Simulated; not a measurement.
# Ga2P2O8, revPBE: a self-consistent calculation at fixed positions

Program: an electronic-structure code (development build), plane waves with its own PAW datasets. The cell is strained, with displaced atoms. It was generated, and needn't be a real material.

## Input

Lengths are in Å, energies in eV and positions fractional. Keys for the starting density, mixing and convergence are left out.

```yaml
crystal:
  lattice:
    - [3.301939, 3.439963, 0.055364]
    - [3.277442, -3.415466, -0.040417]
    - [-0.014729, -0.094393, -6.62596]
  atoms:
    - { symbol: Ga, position: [0.188555, 0.834813, 0.762456] }
    - { symbol: Ga, position: [0.853954, 0.152376, 0.247325] }
    - { symbol: P, position: [0.328604, 0.306862, 0.992256] }
    - { symbol: P, position: [0.670024, 0.660226, 0.475904] }
    - { symbol: O, position: [0.624696, 0.283067, 0.028815] }
    - { symbol: O, position: [0.349851, 0.697601, 0.535042] }
    - { symbol: O, position: [0.293305, 0.624447, 0.988589] }
    - { symbol: O, position: [0.741996, 0.376235, 0.470399] }
    - { symbol: O, position: [0.248525, 0.144091, 0.812851] }
    - { symbol: O, position: [0.774602, 0.82187, 0.330191] }
    - { symbol: O, position: [0.145833, 0.229836, 0.18301] }
    - { symbol: O, position: [0.810698, 0.775811, 0.687737] }
kpoints:
  mp_grid: { grid: [4, 4, 3], shift: [0.5, 0.5, 0.0] }
magnetization:
  spin_polarized: false
scf:
  occupations: { method: fermi_dirac }
  lower_state_search: "off"
hamiltonian:
  pseudopotentials: { kind: paw }
  xc: revpbe
basis:
  ecutwfc: 420
```

## Result

- Free energy: -13637.0811 eV per cell, -1136.4234 eV per atom (its zero depends on the PAW datasets)
- Energy extrapolated to zero smearing: -13637.0811 eV per cell
- Valence electrons: 84
- k-points at the start of the run: 24
- Spin: not polarised

Electrons near each atom are the smooth valence density's integral over a sphere (radii in Å: Ga 1.40, P 1.39, O 0.95). The spheres may overlap, only waves up to 11 Å⁻¹ are summed, and the values aren't ionic charges.

| Atom | Electrons |
|---|---|
| Ga 1 | 14.39 |
| Ga 2 | 14.79 |
| P 3 | 10.68 |
| P 4 | 11.19 |
| O 5 | 6.06 |
| O 6 | 5.90 |
| O 7 | 5.97 |
| O 8 | 6.08 |
| O 9 | 6.28 |
| O 10 | 6.32 |
| O 11 | 6.21 |
| O 12 | 5.87 |

Long-wave Fourier components of the smooth valence density, as the integral over the cell of the density times exp(-iG·r), in electrons:

| h k l | d, Å | Re | Im |
|---|---|---|---|
| 0 0 1 | 6.624 | 0.78 | -0.37 |
| 1 0 0 | 4.763 | 5.12 | -1.06 |
| 0 1 0 | 4.729 | 5.55 | 0.76 |
| 1 0 -1 | 3.910 | -22.6 | -11.0 |
| 0 1 1 | 3.879 | -19.3 | -13.1 |
| 1 0 1 | 3.826 | 20.0 | -18.7 |
| 0 1 -1 | 3.820 | 22.2 | -14.7 |
| 1 -1 0 | 3.427 | 1.56 | 1.46 |
| 0 0 2 | 3.312 | -9.55 | 1.03 |
| 1 1 0 | 3.290 | 17.5 | -2.73 |
| 1 -1 -1 | 3.079 | -20.5 | 1.59 |
| 1 -1 1 | 3.009 | 19.5 | -3.57 |
| 1 1 -1 | 2.951 | 0.88 | 7.32 |
| 1 1 1 | 2.941 | 1.83 | 5.80 |

This state isn't known to be the ground state.
